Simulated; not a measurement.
# Ni2C2O6YB2Ru3, r2SCAN +U: a self-consistent calculation at fixed positions

Program: an electronic-structure code (development build), plane waves with its own PAW datasets. The cell is a stack of two films. It was generated, and needn't be a real material.

## Input

Lengths are in Å, energies in eV and positions fractional. Keys for the starting density, mixing and convergence are left out.

```yaml
crystal:
  lattice:
    - [5.776464, 0.011681, -0.015949]
    - [-2.414231, 4.464549, -0.000235]
    - [-0.022536, -0.012108, 7.906548]
  atoms:
    - { symbol: Ni, position: [0.000474, 0.574491, 0.061593] }
    - { symbol: Ni, position: [0.606641, 0.875973, 0.30039] }
    - { symbol: C, position: [0.907883, 0.528468, 0.419157] }
    - { symbol: C, position: [0.30864, 0.22469, 0.180775] }
    - { symbol: O, position: [0.854058, 0.350915, 0.287948] }
    - { symbol: O, position: [0.911354, 0.803167, 0.415468] }
    - { symbol: O, position: [0.762343, 0.817975, 0.080401] }
    - { symbol: O, position: [0.363438, 0.3908, 0.313065] }
    - { symbol: O, position: [0.303876, 0.943689, 0.182294] }
    - { symbol: O, position: [0.250548, 0.340957, 0.051699] }
    - { symbol: "Y", position: [0.625847, 0.55513, 0.61528] }
    - { symbol: B, position: [0.962652, 0.227955, 0.614494] }
    - { symbol: B, position: [0.284454, 0.884157, 0.617115] }
    - { symbol: Ru, position: [0.128312, 0.550492, 0.819713] }
    - { symbol: Ru, position: [0.124538, 0.053044, 0.820844] }
    - { symbol: Ru, position: [0.625003, 0.054075, 0.82473] }
kpoints:
  mp_grid: { grid: [4, 4, 3], shift: [0.5, 0.0, 0.5] }
magnetization:
  spin_polarized: false
scf:
  occupations: { method: fermi_dirac, width: 0.0109 }
  lower_state_search: "off"
hamiltonian:
  pseudopotentials: { kind: paw }
  xc: r2scan
  hubbard:
    projectors: all-electron-ortho-atomic
    sites:
      - { species: Ni, l: d, u_eff: 6.53 }
      - { species: Ru, l: d, u_eff: 2.36 }
basis:
  ecutwfc: 500
```

## Result

- Free energy: -37422.6358 eV per cell, -2338.9147 eV per atom (its zero depends on the PAW datasets)
- Energy extrapolated to zero smearing: -37422.6344 eV per cell
- Valence electrons: 145
- k-points at the start of the run: 24
- Spin: not polarised

Electrons near each atom are the smooth valence density's integral over a sphere (radii in Å: Ni 1.38, C 1.06, O 0.95, Y 1.40, B 1.15, Ru 1.40). The spheres may overlap, only waves up to 11 Å⁻¹ are summed, and the values aren't ionic charges.

| Atom | Electrons |
|---|---|
| Ni 1 | 17.85 |
| Ni 2 | 17.26 |
| C 3 | 4.72 |
| C 4 | 5.43 |
| O 5 | 5.89 |
| O 6 | 5.83 |
| O 7 | 5.44 |
| O 8 | 5.94 |
| O 9 | 5.78 |
| O 10 | 5.94 |
| Y 11 | 8.88 |
| B 12 | 2.43 |
| B 13 | 2.46 |
| Ru 14 | 15.64 |
| Ru 15 | 15.21 |
| Ru 16 | 14.97 |

Eigenvalues of the Hubbard occupation matrices (for one spin):

- Ni 1 3d: 0.46 0.92 0.97 0.99 0.99
- Ni 2 3d: 0.31 0.97 0.98 0.99 1.00
- Ru 14 4d: 0.55 0.68 0.73 0.84 0.85
- Ru 15 4d: 0.47 0.67 0.74 0.83 0.86
- Ru 16 4d: 0.56 0.62 0.76 0.83 0.88

Long-wave Fourier components of the smooth valence density, as its integral over the cell times exp(-iG·r), in electrons:

| h k l | d, Å | Re | Im |
|---|---|---|---|
| 0 0 1 | 7.906 | 21.5 | -1.64 |
| 1 0 0 | 5.087 | 13.2 | 1.40 |
| 1 -1 0 | 4.612 | -11.9 | 6.71 |
| 0 1 0 | 4.469 | 0.18 | 12.9 |
| 1 0 -1 | 4.290 | 6.73 | -25.9 |
| 1 0 1 | 4.265 | 29.2 | -5.76 |
| 1 -1 -1 | 3.988 | -18.0 | 2.40 |
| 1 -1 1 | 3.979 | -10.9 | -4.22 |
| 0 0 2 | 3.953 | -24.7 | 14.9 |
| 0 1 -1 | 3.896 | -13.7 | -6.20 |
| 0 1 1 | 3.886 | 8.20 | 1.05 |
| 1 0 -2 | 3.131 | 20.5 | 5.19 |
| 1 0 2 | 3.112 | 14.9 | -0.25 |
| 1 -1 -2 | 3.005 | 20.7 | -10.4 |

A later search on this cell and these settings reached a state 2.0 meV per atom lower, so the state above isn't the ground state.
